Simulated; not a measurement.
# FeO3La, a composed functional: a self-consistent calculation at fixed positions

Program: an electronic-structure code (development build), plane waves with its own PAW datasets. The cell matches entry 1542144 of the Crystallography Open Database, at 1.035 times its volume per atom.

## Input

Lengths are in Å, energies in eV and positions fractional. Keys for the starting density, mixing and convergence are left out.

```yaml
crystal:
  lattice:
    - [3.93476712, 0.0, 0.0]
    - [0.0, 3.93476712, 0.0]
    - [0.0, 0.0, 3.93476712]
  atoms:
    - { symbol: Fe, position: [0.5, 0.5, 0.5] }
    - { symbol: O, position: [0.5, 0.5, 0.0] }
    - { symbol: O, position: [0.0, 0.5, 0.5] }
    - { symbol: O, position: [0.5, 0.0, 0.5] }
    - { symbol: La, position: [0.0, 0.0, 0.0] }
kpoints:
  mp_grid: { grid: [3, 3, 3], shift: [0, 0, 0] }
magnetization:
  spin_polarized: false
scf:
  occupations: { method: fermi_dirac, width: 0.1069 }
hamiltonian:
  pseudopotentials: { kind: paw }
  xc:
    exchange: pbe
    correlation: pbe
    exx: { coeff: 0.491, omega: 0.183 }
basis:
  ecutwfc: 420
```

## Result

The hybrid ran on the mesh above. Its free energy and density were then corrected to a 5×5×5 mesh, by adding the change that a PBE run showed between the two meshes.

- Free energy: -12440.3137 eV per cell, -2488.0627 eV per atom (its zero depends on the PAW datasets)
- Valence electrons: 45
- k-points at the start of the run: 4
- Spin: not polarised

Electrons near each atom are the smooth valence density's integral over a sphere (radii in Å: Fe 1.40, O 0.95, La 1.40). The spheres may overlap, only waves up to 11 Å⁻¹ are summed, and the values aren't ionic charges.

| Atom | Electrons |
|---|---|
| Fe 1 | 16.43 |
| O 2 | 5.74 |
| O 3 | 5.74 |
| O 4 | 5.74 |
| La 5 | 7.90 |

Long-wave Fourier components of the smooth valence density, as the integral over the cell of the density times exp(-iG·r), in electrons:

| h k l | d, Å | Re | Im |
|---|---|---|---|
| 0 0 1 | 3.935 | -12.3 | 0.00 |
| 0 1 0 | 3.935 | -12.3 | 0.00 |
| 1 0 0 | 3.935 | -12.3 | 0.00 |
| 0 1 1 | 2.782 | 9.88 | 0.00 |
| 0 1 -1 | 2.782 | 9.88 | 0.00 |
| 1 0 1 | 2.782 | 9.88 | 0.00 |
| 1 0 -1 | 2.782 | 9.88 | 0.00 |
| 1 1 0 | 2.782 | 9.88 | 0.00 |
| 1 -1 0 | 2.782 | 9.88 | 0.00 |
| 1 1 1 | 2.272 | 3.52 | 0.00 |
| 1 1 -1 | 2.272 | 3.52 | 0.00 |
| 1 -1 1 | 2.272 | 3.52 | 0.00 |
| 1 -1 -1 | 2.272 | 3.52 | 0.00 |
| 0 0 2 | 1.967 | 18.3 | 0.00 |

This state isn't known to be the ground state. Spin polarisation was switched off, and a magnetic state may lie much lower.
